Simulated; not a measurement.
# Na8Tl8, RPBE: a self-consistent calculation at fixed positions

Program: an electronic-structure code (development build), plane waves with its own PAW datasets. The cell is a slab in vacuum. It was generated, and needn't be a real material.

## Input

Lengths are in Å, energies in eV and positions fractional. Keys for the starting density, mixing and convergence are left out.

```yaml
crystal:
  lattice:
    - [5.436834, 0.0, 0.0]
    - [2.749094, 4.710857, 0.0]
    - [0.0, 0.0, 33.59491338]
  atoms:
    - { symbol: Na, position: [0.270109, 0.260281, 0.28023705] }
    - { symbol: Na, position: [0.575994, 0.591965, 0.42012457] }
    - { symbol: Na, position: [0.91173, 0.93217, 0.54436415] }
    - { symbol: Na, position: [0.256963, 0.239763, 0.67778985] }
    - { symbol: Na, position: [0.940069, 0.901786, 0.25301449] }
    - { symbol: Na, position: [0.218952, 0.267675, 0.38590311] }
    - { symbol: Na, position: [0.57728, 0.560013, 0.51220304] }
    - { symbol: Na, position: [0.932468, 0.898509, 0.64348128] }
    - { symbol: Tl, position: [0.587466, 0.581965, 0.31730712] }
    - { symbol: Tl, position: [0.887189, 0.928109, 0.44555828] }
    - { symbol: Tl, position: [0.204732, 0.269526, 0.57907193] }
    - { symbol: Tl, position: [0.580733, 0.568327, 0.71451314] }
    - { symbol: Tl, position: [0.928145, 0.937958, 0.34974311] }
    - { symbol: Tl, position: [0.236497, 0.260561, 0.48472844] }
    - { symbol: Tl, position: [0.563056, 0.591965, 0.61500696] }
    - { symbol: Tl, position: [0.902481, 0.90619, 0.74698551] }
kpoints:
  mp_grid: { grid: [4, 4, 1], shift: [0.0, 0.5, 0.0] }
magnetization:
  spin_polarized: false
scf:
  occupations: { method: fermi_dirac }
  lower_state_search: "off"
hamiltonian:
  pseudopotentials: { kind: paw }
  xc: rpbe
efield:
  axis: 3
  dipole_correction: true
basis:
  ecutwfc: 420
```

## Result

- Free energy: -103586.1707 eV per cell, -6474.1357 eV per atom (its zero depends on the PAW datasets)
- Energy extrapolated to zero smearing: -103586.0507 eV per cell
- Valence electrons: 176
- k-points at the start of the run: 8
- Spin: not polarised

Electrons near each atom are the smooth valence density's integral over a sphere (radii in Å: Na 1.40, Tl 1.40). The spheres may overlap, only waves up to 11 Å⁻¹ are summed, and the values aren't ionic charges.

| Atom | Electrons |
|---|---|
| Na 1 | 8.24 |
| Na 2 | 8.26 |
| Na 3 | 8.25 |
| Na 4 | 8.24 |
| Na 5 | 8.20 |
| Na 6 | 8.24 |
| Na 7 | 8.26 |
| Na 8 | 8.26 |
| Tl 9 | 11.25 |
| Tl 10 | 11.27 |
| Tl 11 | 11.27 |
| Tl 12 | 11.24 |
| Tl 13 | 11.26 |
| Tl 14 | 11.27 |
| Tl 15 | 11.26 |
| Tl 16 | 11.19 |

Long-wave Fourier components of the smooth valence density, as its integral over the cell times exp(-iG·r), in electrons:

| h k l | d, Å | Re | Im |
|---|---|---|---|
| 0 0 1 | 33.595 | -106 | 2.68 |
| 0 0 2 | 16.797 | -8.02 | 1.09 |
| 0 0 3 | 11.198 | 31.1 | -3.28 |
| 0 0 4 | 8.399 | 10.4 | -1.13 |
| 0 0 5 | 6.719 | -17.6 | 2.18 |
| 0 0 6 | 5.599 | -9.55 | 5.12 |
| 0 0 7 | 4.799 | 10.9 | -9.83 |
| 1 1 0 | 4.722 | 8.71 | 6.58 |
| 0 1 0 | 4.711 | 3.37 | 4.44 |
| 1 0 0 | 4.696 | 8.97 | 5.10 |
| 1 1 1 | 4.676 | 2.62 | 3.67 |
| 1 1 -1 | 4.676 | -4.45 | -0.69 |
| 0 1 1 | 4.665 | -2.08 | -1.27 |
| 0 1 -1 | 4.665 | 6.30 | 7.60 |

This state isn't known to be the ground state.
